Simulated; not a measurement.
# Nd4O16Si4, r2SCAN: a self-consistent calculation at fixed positions

Program: an electronic-structure code (development build), plane waves with its own PAW datasets. The cell is a known structure type with other elements put in, at an estimated volume. It was generated, and needn't be a real material.

## Input

Lengths are in Å, energies in eV and positions fractional. Keys for the starting density, mixing and convergence are left out.

```yaml
crystal:
  lattice:
    - [0.0, 7.07287, 0.0]
    - [3.536435, -3.536435, 3.192896]
    - [-7.07287, 0.0, 6.385792]
  atoms:
    - { symbol: Nd, position: [0.0, 0.0, 0.0], spin: 3.0 }
    - { symbol: Nd, position: [0.5, 0.0, 0.5], spin: 3.0 }
    - { symbol: Nd, position: [0.125, 0.25, 0.625], spin: 3.0 }
    - { symbol: Nd, position: [0.625, 0.25, 0.125], spin: 3.0 }
    - { symbol: O, position: [0.3395, 0.347, 0.1735] }
    - { symbol: O, position: [0.8395, 0.347, 0.6735] }
    - { symbol: O, position: [0.2155, 0.431, 0.8815] }
    - { symbol: O, position: [0.7155, 0.431, 0.3815] }
    - { symbol: O, position: [0.0075, 0.347, 0.1735] }
    - { symbol: O, position: [0.5075, 0.347, 0.6735] }
    - { symbol: O, position: [0.3815, 0.763, 0.7155] }
    - { symbol: O, position: [0.8815, 0.763, 0.2155] }
    - { symbol: O, position: [0.2855, 0.903, 0.9515] }
    - { symbol: O, position: [0.7855, 0.903, 0.4515] }
    - { symbol: O, position: [0.2435, 0.487, 0.4095] }
    - { symbol: O, position: [0.7435, 0.487, 0.9095] }
    - { symbol: O, position: [0.1175, 0.903, 0.4515] }
    - { symbol: O, position: [0.6175, 0.903, 0.9515] }
    - { symbol: O, position: [0.4095, 0.819, 0.2435] }
    - { symbol: O, position: [0.9095, 0.819, 0.7435] }
    - { symbol: Si, position: [0.25, 0.5, 0.25] }
    - { symbol: Si, position: [0.75, 0.5, 0.75] }
    - { symbol: Si, position: [0.375, 0.75, 0.875] }
    - { symbol: Si, position: [0.875, 0.75, 0.375] }
kpoints:
  mp_grid: { grid: [3, 4, 2], shift: [0.0, 0.5, 0.0] }
magnetization:
  spin_polarized: true
scf:
  occupations: { method: methfessel_paxton, width: 0.1528 }
hamiltonian:
  pseudopotentials: { kind: paw }
  xc: r2scan
basis:
  ecutwfc: 500
```

## Result

- Free energy: -41060.8210 eV per cell, -1710.8675 eV per atom (its zero depends on the PAW datasets)
- Energy extrapolated to zero smearing: -41060.8217 eV per cell
- Valence electrons: 168
- k-points at the start of the run: 12 (the crystal's symmetry wasn't imposed)
- Spin: collinear
- Total spin moment of the cell: about 8.0 μB

Electrons near each atom are the smooth valence density's integral over a sphere (radii in Å: Nd 1.40, O 0.95, Si 1.40). The spheres may overlap, only waves up to 11 Å⁻¹ are summed, and the values aren't ionic charges. The spin moments are the program's own, from other spheres that don't overlap.

| Atom | Electrons | Spin moment, μB |
|---|---|---|
| Nd 1 | 11.31 | 2.74 |
| Nd 2 | 11.31 | 2.74 |
| Nd 3 | 11.31 | 2.74 |
| Nd 4 | 11.31 | 2.74 |
| O 5 | 5.89 | -0.15 |
| O 6 | 5.89 | -0.15 |
| O 7 | 5.89 | -0.15 |
| O 8 | 5.89 | -0.15 |
| O 9 | 5.89 | -0.15 |
| O 10 | 5.89 | -0.15 |
| O 11 | 5.89 | -0.14 |
| O 12 | 5.89 | -0.14 |
| O 13 | 5.87 | -0.19 |
| O 14 | 5.87 | -0.19 |
| O 15 | 5.88 | -0.18 |
| O 16 | 5.88 | -0.18 |
| O 17 | 5.87 | -0.19 |
| O 18 | 5.87 | -0.19 |
| O 19 | 5.87 | -0.19 |
| O 20 | 5.87 | -0.19 |
| Si 21 | 9.30 | 0.00 |
| Si 22 | 9.30 | 0.00 |
| Si 23 | 9.30 | 0.00 |
| Si 24 | 9.30 | 0.00 |

Long-wave Fourier components of the smooth valence density, as its integral over the cell times exp(-iG·r), in electrons:

| h k l | d, Å | Re | Im |
|---|---|---|---|
| 0 0 2 | 4.740 | 5.04 | -5.19 |
| 0 1 0 | 4.740 | 5.05 | -5.19 |
| 1 0 1 | 4.740 | 5.19 | 5.05 |
| 1 -1 -1 | 4.740 | 5.19 | -5.05 |
| 0 1 -2 | 3.536 | 56.4 | 0.00 |
| 2 -1 0 | 3.536 | 56.4 | 0.00 |
| 1 0 -3 | 2.834 | -4.01 | 3.99 |
| 1 1 -1 | 2.834 | -4.01 | -4.01 |
| 1 -2 1 | 2.834 | -4.01 | 4.01 |
| 1 -1 3 | 2.834 | -4.01 | -3.99 |
| 2 0 0 | 2.834 | -4.00 | 4.01 |
| 2 -2 0 | 2.834 | -4.00 | -4.02 |
| 2 -1 2 | 2.834 | -4.00 | 4.02 |
| 2 -1 -2 | 2.834 | -4.00 | -4.02 |

This state isn't known to be the ground state. An open f shell has many self-consistent states, and a run often ends in a higher one.
